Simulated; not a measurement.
# Ag2Nd4Ge4, a composed functional +U: a self-consistent calculation at fixed positions

Program: an electronic-structure code (development build), plane waves with its own PAW datasets. The cell is a known structure type with other elements put in, at an estimated volume. It was generated, and needn't be a real material.

## Input

Lengths are in Å, energies in eV and positions fractional. Keys for the starting density, mixing and convergence are left out.

```yaml
crystal:
  lattice:
    - [7.686163, 0.0, 0.0]
    - [0.0, 7.686163, 0.0]
    - [0.0, 0.0, 3.872664]
  atoms:
    - { symbol: Ag, position: [0.0, 0.0, 0.0] }
    - { symbol: Ag, position: [0.5, 0.5, 0.0] }
    - { symbol: Nd, position: [0.17621, 0.67621, 0.5] }
    - { symbol: Nd, position: [0.32379, 0.17621, 0.5] }
    - { symbol: Nd, position: [0.82379, 0.32379, 0.5] }
    - { symbol: Nd, position: [0.67621, 0.82379, 0.5] }
    - { symbol: Ge, position: [0.3815, 0.8815, 0.0] }
    - { symbol: Ge, position: [0.1185, 0.3815, 0.0] }
    - { symbol: Ge, position: [0.6185, 0.1185, 0.0] }
    - { symbol: Ge, position: [0.8815, 0.6185, 0.0] }
kpoints:
  mp_grid: { grid: [3, 3, 5], shift: [0.0, 0.0, 0.5] }
magnetization:
  spin_polarized: false
scf:
  occupations: { method: methfessel_paxton, width: 0.0193 }
hamiltonian:
  pseudopotentials: { kind: paw }
  xc: { exchange: r2scan, correlation: pbesol }
  hubbard:
    projectors: all-electron-ortho-atomic
    sites: [{ species: Nd, l: f, u_eff: 2.97 }]
basis:
  ecutwfc: 500
```

## Result

- Free energy: -61870.9822 eV per cell, -6187.0982 eV per atom (its zero depends on the PAW datasets)
- Energy extrapolated to zero smearing: -61870.9824 eV per cell
- Valence electrons: 150
- k-points at the start of the run: 23 (the crystal's symmetry wasn't imposed)
- Spin: not polarised

Electrons near each atom are the smooth valence density's integral over a sphere (radii in Å: Ag 1.40, Nd 1.40, Ge 1.40). The spheres may overlap, only waves up to 11 Å⁻¹ are summed, and the values aren't ionic charges.

| Atom | Electrons |
|---|---|
| Ag 1 | 18.01 |
| Ag 2 | 18.01 |
| Nd 3 | 11.57 |
| Nd 4 | 11.57 |
| Nd 5 | 11.58 |
| Nd 6 | 11.57 |
| Ge 7 | 13.19 |
| Ge 8 | 13.19 |
| Ge 9 | 13.19 |
| Ge 10 | 13.19 |

Eigenvalues of the Hubbard occupation matrices (for one spin):

- Nd 3 4f: 0.00 0.00 0.01 0.01 0.01 0.66 0.98
- Nd 4 4f: 0.00 0.00 0.01 0.01 0.01 0.66 0.98
- Nd 5 4f: 0.00 0.00 0.01 0.01 0.01 0.66 0.98
- Nd 6 4f: 0.00 0.00 0.01 0.01 0.01 0.66 0.98

Long-wave Fourier components of the smooth valence density, as its integral over the cell times exp(-iG·r), in electrons:

| h k l | d, Å | Re | Im |
|---|---|---|---|
| 1 1 0 | 5.435 | -2.13 | 0.00 |
| 1 -1 0 | 5.435 | -2.13 | 0.00 |
| 0 0 1 | 3.873 | 39.4 | 0.00 |
| 0 2 0 | 3.843 | 12.6 | 0.00 |
| 2 0 0 | 3.843 | 12.6 | 0.00 |
| 1 2 0 | 3.437 | 6.66 | -0.01 |
| 1 -2 0 | 3.437 | -6.65 | -0.01 |
| 2 1 0 | 3.437 | -6.65 | 0.01 |
| 2 -1 0 | 3.437 | 6.66 | 0.00 |
| 1 1 1 | 3.154 | 10.3 | 0.00 |
| 1 1 -1 | 3.154 | 10.3 | 0.01 |
| 1 -1 1 | 3.154 | 10.3 | 0.00 |
| 1 -1 -1 | 3.154 | 10.3 | 0.00 |
| 0 2 1 | 2.728 | 40.3 | -0.04 |

This state isn't known to be the ground state.
